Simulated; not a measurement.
# O7SrNb2Li2, r2SCAN: a self-consistent calculation at fixed positions

Program: an electronic-structure code (development build), plane waves with its own PAW datasets. The cell is strained, with displaced atoms. It was generated, and needn't be a real material.

## Input

Lengths are in Å, energies in eV and positions fractional. Keys for the starting density, mixing and convergence are left out.

```yaml
crystal:
  lattice:
    - [-2.777025, 2.817124, -0.004047]
    - [2.80401, 0.013938, 9.118052]
    - [2.778564, 2.818661, 0.012238]
  atoms:
    - { symbol: O, position: [0.253416, 0.575475, 0.714225] }
    - { symbol: O, position: [0.687689, 0.429033, 0.248121] }
    - { symbol: Sr, position: [0.008486, 0.994808, 0.998142] }
    - { symbol: O, position: [0.45885, 0.000782, 0.467592] }
    - { symbol: Nb, position: [0.401674, 0.773588, 0.5913] }
    - { symbol: Nb, position: [0.580098, 0.206645, 0.416393] }
    - { symbol: Li, position: [0.255669, 0.517682, 0.251316] }
    - { symbol: Li, position: [0.728379, 0.493893, 0.75241] }
    - { symbol: O, position: [0.086525, 0.205804, 0.40158] }
    - { symbol: O, position: [0.436941, 0.793269, 0.093931] }
    - { symbol: O, position: [0.906113, 0.778987, 0.570638] }
    - { symbol: O, position: [0.59712, 0.220763, 0.910743] }
kpoints:
  mp_grid: { grid: [5, 2, 5], shift: [0.5, 0.0, 0.0] }
magnetization:
  spin_polarized: false
scf:
  occupations: { method: fermi_dirac }
  lower_state_search: "off"
hamiltonian:
  pseudopotentials: { kind: paw }
  xc: r2scan
basis:
  ecutwfc: 500
```

## Result

- Free energy: -17088.1505 eV per cell, -1424.0125 eV per atom (its zero depends on the PAW datasets)
- Energy extrapolated to zero smearing: -17088.1504 eV per cell
- Valence electrons: 84
- k-points at the start of the run: 26
- Spin: not polarised

Electrons near each atom are the smooth valence density's integral over a sphere (radii in Å: O 0.95, Sr 1.40, Nb 1.40, Li 1.40). The spheres may overlap, only waves up to 11 Å⁻¹ are summed, and the values aren't ionic charges.

| Atom | Electrons |
|---|---|
| O 1 | 5.80 |
| O 2 | 5.70 |
| Sr 3 | 8.06 |
| O 4 | 5.87 |
| Nb 5 | 12.27 |
| Nb 6 | 12.13 |
| Li 7 | 3.09 |
| Li 8 | 3.20 |
| O 9 | 5.81 |
| O 10 | 5.82 |
| O 11 | 5.82 |
| O 12 | 5.80 |

Long-wave Fourier components of the smooth valence density, as the integral over the cell of the density times exp(-iG·r), in electrons:

| h k l | d, Å | Re | Im |
|---|---|---|---|
| 0 1 0 | 9.110 | 8.89 | 0.86 |
| 0 2 0 | 4.555 | -12.8 | -2.20 |
| 0 1 1 | 3.872 | -13.4 | -2.93 |
| 1 -1 0 | 3.867 | -12.5 | -2.15 |
| 1 0 0 | 3.864 | -15.7 | -1.62 |
| 0 0 1 | 3.862 | -14.4 | -1.74 |
| 0 2 1 | 3.325 | 15.4 | 2.39 |
| 1 -2 0 | 3.318 | 15.5 | -0.75 |
| 1 1 0 | 3.311 | 11.4 | -0.40 |
| 0 1 -1 | 3.306 | 9.61 | 0.77 |
| 0 3 0 | 3.037 | -15.4 | -0.76 |
| 1 0 1 | 2.818 | 7.97 | 4.77 |
| 1 -1 -1 | 2.778 | 8.61 | 1.76 |
| 1 1 1 | 2.694 | 2.64 | 0.17 |

This state isn't known to be the ground state.
